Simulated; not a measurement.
# BaB4O10Cu2, PBE: a self-consistent calculation at fixed positions

Program: an electronic-structure code (development build), plane waves with its own PAW datasets. The cell is a crystal's, with a point defect. It was generated, and needn't be a real material.

## Input

Lengths are in Å, energies in eV and positions fractional. Keys for the starting density, mixing and convergence are left out.

```yaml
crystal:
  lattice:
    - [3.229525, 4.424429, -0.121358]
    - [2.923904, -4.612067, 4.011774]
    - [3.792431, -4.418842, -3.778281]
  atoms:
    - { symbol: Ba, position: [0.997924, 0.997614, 0.992628] }
    - { symbol: B, position: [0.506429, 0.633108, 0.24054] }
    - { symbol: B, position: [0.496119, 0.134984, 0.736685] }
    - { symbol: B, position: [0.139596, 0.569521, 0.952189] }
    - { symbol: B, position: [0.117225, 0.054263, 0.465436] }
    - { symbol: O, position: [0.244107, 0.633602, 0.127258] }
    - { symbol: O, position: [0.255735, 0.127615, 0.633937] }
    - { symbol: O, position: [0.540066, 0.665661, 0.410602] }
    - { symbol: O, position: [0.549048, 0.169787, 0.918356] }
    - { symbol: O, position: [0.910008, 0.610683, 0.843915] }
    - { symbol: O, position: [0.919412, 0.109986, 0.363121] }
    - { symbol: O, position: [0.666643, 0.613273, 0.14887] }
    - { symbol: O, position: [0.676206, 0.124656, 0.64709] }
    - { symbol: O, position: [0.232302, 0.939315, 0.39243] }
    - { symbol: O, position: [0.230126, 0.423161, 0.907322] }
    - { symbol: Cu, position: [0.5929, 0.954641, 0.456128] }
    - { symbol: Cu, position: [0.588425, 0.460277, 0.956606] }
kpoints:
  mp_grid: { grid: [4, 3, 3], shift: [0.0, 0.0, 0.0] }
magnetization:
  spin_polarized: false
scf:
  occupations: { method: fermi_dirac, width: 0.0539 }
  lower_state_search: "off"
hamiltonian:
  pseudopotentials: { kind: paw }
  xc: pbe
total_charge: 2
basis:
  ecutwfc: 420
```

## Result

- Free energy: -25508.7185 eV per cell, -1500.5129 eV per atom (its zero depends on the PAW datasets)
- Energy extrapolated to zero smearing: -25508.6370 eV per cell
- Valence electrons: 118
- k-points at the start of the run: 19
- Spin: not polarised

Electrons near each atom are the smooth valence density's integral over a sphere (radii in Å: Ba 1.40, B 1.15, O 0.95, Cu 1.40). The spheres may overlap, only waves up to 11 Å⁻¹ are summed, and the values aren't ionic charges.

| Atom | Electrons |
|---|---|
| Ba 1 | 7.31 |
| B 2 | 6.11 |
| B 3 | 5.92 |
| B 4 | 5.06 |
| B 5 | 5.46 |
| O 6 | 5.84 |
| O 7 | 5.95 |
| O 8 | 5.78 |
| O 9 | 5.77 |
| O 10 | 5.68 |
| O 11 | 5.84 |
| O 12 | 5.89 |
| O 13 | 5.79 |
| O 14 | 5.68 |
| O 15 | 5.73 |
| Cu 16 | 18.80 |
| Cu 17 | 18.97 |

Long-wave Fourier components of the smooth valence density, as its integral over the cell times exp(-iG·r), in electrons:

| h k l | d, Å | Re | Im |
|---|---|---|---|
| 0 0 1 | 6.489 | 7.32 | 0.34 |
| 0 1 0 | 6.125 | 7.07 | 0.10 |
| 0 1 1 | 5.365 | -27.9 | -9.13 |
| 1 0 0 | 5.194 | -27.9 | 11.8 |
| 1 -1 0 | 4.615 | 7.02 | 0.01 |
| 1 -1 -1 | 4.464 | 1.43 | -19.0 |
| 1 0 -1 | 4.228 | 5.04 | -1.43 |
| 1 0 1 | 3.902 | 3.78 | -0.17 |
| 0 1 -1 | 3.891 | -61.2 | 0.11 |
| 1 1 0 | 3.525 | 4.95 | -0.41 |
| 0 1 2 | 3.327 | 3.95 | 0.13 |
| 1 -1 1 | 3.311 | 31.5 | -24.4 |
| 1 1 1 | 3.272 | 9.14 | -0.71 |
| 0 0 2 | 3.244 | 30.4 | 24.2 |

This state isn't known to be the ground state.
